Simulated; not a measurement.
# Ge2Ti2Y2, BLYP: a self-consistent calculation at fixed positions

Program: an electronic-structure code (development build), plane waves with its own PAW datasets. The cell is strained, with displaced atoms. It was generated, and needn't be a real material.

## Input

Lengths are in Å, energies in eV and positions fractional. Keys for the starting density, mixing and convergence are left out.

```yaml
crystal:
  lattice:
    - [0.128978, 4.21061, 0.082054]
    - [4.078164, 0.128978, -0.055445]
    - [2.208038, 2.01519, -7.637597]
  atoms:
    - { symbol: Ge, position: [0.124525, 0.160161, 0.705572] }
    - { symbol: Ge, position: [0.861078, 0.904895, 0.261114] }
    - { symbol: Ti, position: [0.532087, 0.983587, 0.04026] }
    - { symbol: Ti, position: [0.005042, 0.410332, 0.961939] }
    - { symbol: "Y", position: [0.328455, 0.369957, 0.306853] }
    - { symbol: "Y", position: [0.766607, 0.684562, 0.679593] }
kpoints:
  mp_grid: { grid: [5, 5, 3], shift: [0.0, 0.5, 0.5] }
magnetization:
  spin_polarized: false
scf:
  occupations: { method: methfessel_paxton, width: 0.0188 }
  lower_state_search: "off"
hamiltonian:
  pseudopotentials: { kind: paw }
  xc: blyp
basis:
  ecutwfc: 420
```

## Result

- Free energy: -21345.5109 eV per cell, -3557.5851 eV per atom (its zero depends on the PAW datasets)
- Energy extrapolated to zero smearing: -21345.5109 eV per cell
- Valence electrons: 74
- k-points at the start of the run: 38
- Spin: not polarised

Electrons near each atom are the smooth valence density's integral over a sphere (radii in Å: Ge 1.40, Ti 1.40, Y 1.40). The spheres may overlap, only waves up to 11 Å⁻¹ are summed, and the values aren't ionic charges.

| Atom | Electrons |
|---|---|
| Ge 1 | 13.27 |
| Ge 2 | 13.23 |
| Ti 3 | 11.00 |
| Ti 4 | 11.05 |
| Y 5 | 8.99 |
| Y 6 | 9.11 |

Long-wave Fourier components of the smooth valence density, as its integral over the cell times exp(-iG·r), in electrons:

| h k l | d, Å | Re | Im |
|---|---|---|---|
| 0 0 1 | 7.644 | 9.33 | -0.93 |
| 1 0 0 | 4.095 | 12.9 | 3.11 |
| 1 0 1 | 4.010 | 2.92 | 10.8 |
| 0 1 1 | 3.963 | 8.02 | -8.12 |
| 0 1 0 | 3.906 | 9.04 | -5.74 |
| 0 0 2 | 3.822 | -14.4 | -5.39 |
| 1 0 -1 | 3.309 | -6.86 | -5.36 |
| 0 1 2 | 3.227 | -3.98 | -10.9 |
| 1 0 2 | 3.179 | -7.15 | 1.88 |
| 0 1 -1 | 3.136 | -5.36 | 2.94 |
| 1 1 1 | 3.021 | 16.3 | -7.70 |
| 1 -1 0 | 2.836 | 14.8 | 9.56 |
| 1 1 0 | 2.817 | -20.1 | 0.40 |
| 1 1 2 | 2.802 | -14.7 | -2.19 |

This state isn't known to be the ground state.
